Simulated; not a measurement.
# RbHg, r2SCAN: a self-consistent calculation at fixed positions

Program: an electronic-structure code (development build), plane waves with its own PAW datasets. The cell is a known structure type with other elements put in, then strained and with its atoms displaced. It was generated, and needn't be a real material.

## Input

Lengths are in Å, energies in eV and positions fractional. Keys for the starting density, mixing and convergence are left out.

```yaml
crystal:
  lattice:
    - [2.010894, 3.421051, -0.050149]
    - [-1.91168, 3.36377, 0.079293]
    - [-0.190093, -2.241196, 4.832768]
  atoms:
    - { symbol: Rb, position: [0.491379, 0.505118, 0.497989] }
    - { symbol: Hg, position: [0.988642, 0.986644, 0.001993] }
kpoints:
  mp_grid: { grid: [5, 5, 4], shift: [0.5, 0.5, 0.0] }
magnetization:
  spin_polarized: false
scf:
  occupations: { method: fermi_dirac }
  lower_state_search: "off"
hamiltonian:
  pseudopotentials: { kind: paw }
  xc: r2scan
basis:
  ecutwfc: 500
```

## Result

- Free energy: -17105.5990 eV per cell, -8552.7995 eV per atom (its zero depends on the PAW datasets)
- Energy extrapolated to zero smearing: -17105.5741 eV per cell
- Valence electrons: 29
- k-points at the start of the run: 51
- Spin: not polarised

Electrons near each atom are the smooth valence density's integral over a sphere (radii in Å: Rb 1.40, Hg 1.40). The spheres may overlap, only waves up to 11 Å⁻¹ are summed, and the values aren't ionic charges.

| Atom | Electrons |
|---|---|
| Rb 1 | 7.53 |
| Hg 2 | 18.61 |

Long-wave Fourier components of the smooth valence density, as its integral over the cell times exp(-iG·r), in electrons:

| h k l | d, Å | Re | Im |
|---|---|---|---|
| 0 0 1 | 4.835 | 10.3 | -0.29 |
| 0 1 0 | 3.307 | 8.79 | 1.28 |
| 1 0 0 | 3.304 | 8.79 | 0.71 |
| 1 1 -1 | 3.295 | 8.62 | 2.20 |
| 1 0 -1 | 3.169 | 17.5 | 1.28 |
| 1 1 0 | 3.084 | 16.9 | 2.07 |
| 0 1 -1 | 2.971 | 16.5 | 1.02 |
| 0 1 1 | 2.538 | 13.9 | 0.69 |
| 1 1 -2 | 2.465 | 13.2 | 1.84 |
| 1 0 1 | 2.431 | 13.1 | 0.79 |
| 0 0 2 | 2.417 | 13.0 | -0.18 |
| 1 0 -2 | 2.276 | 6.67 | 0.82 |
| 1 1 1 | 2.215 | 6.46 | 1.20 |
| 0 1 -2 | 2.129 | 6.25 | 1.06 |

This state isn't known to be the ground state.
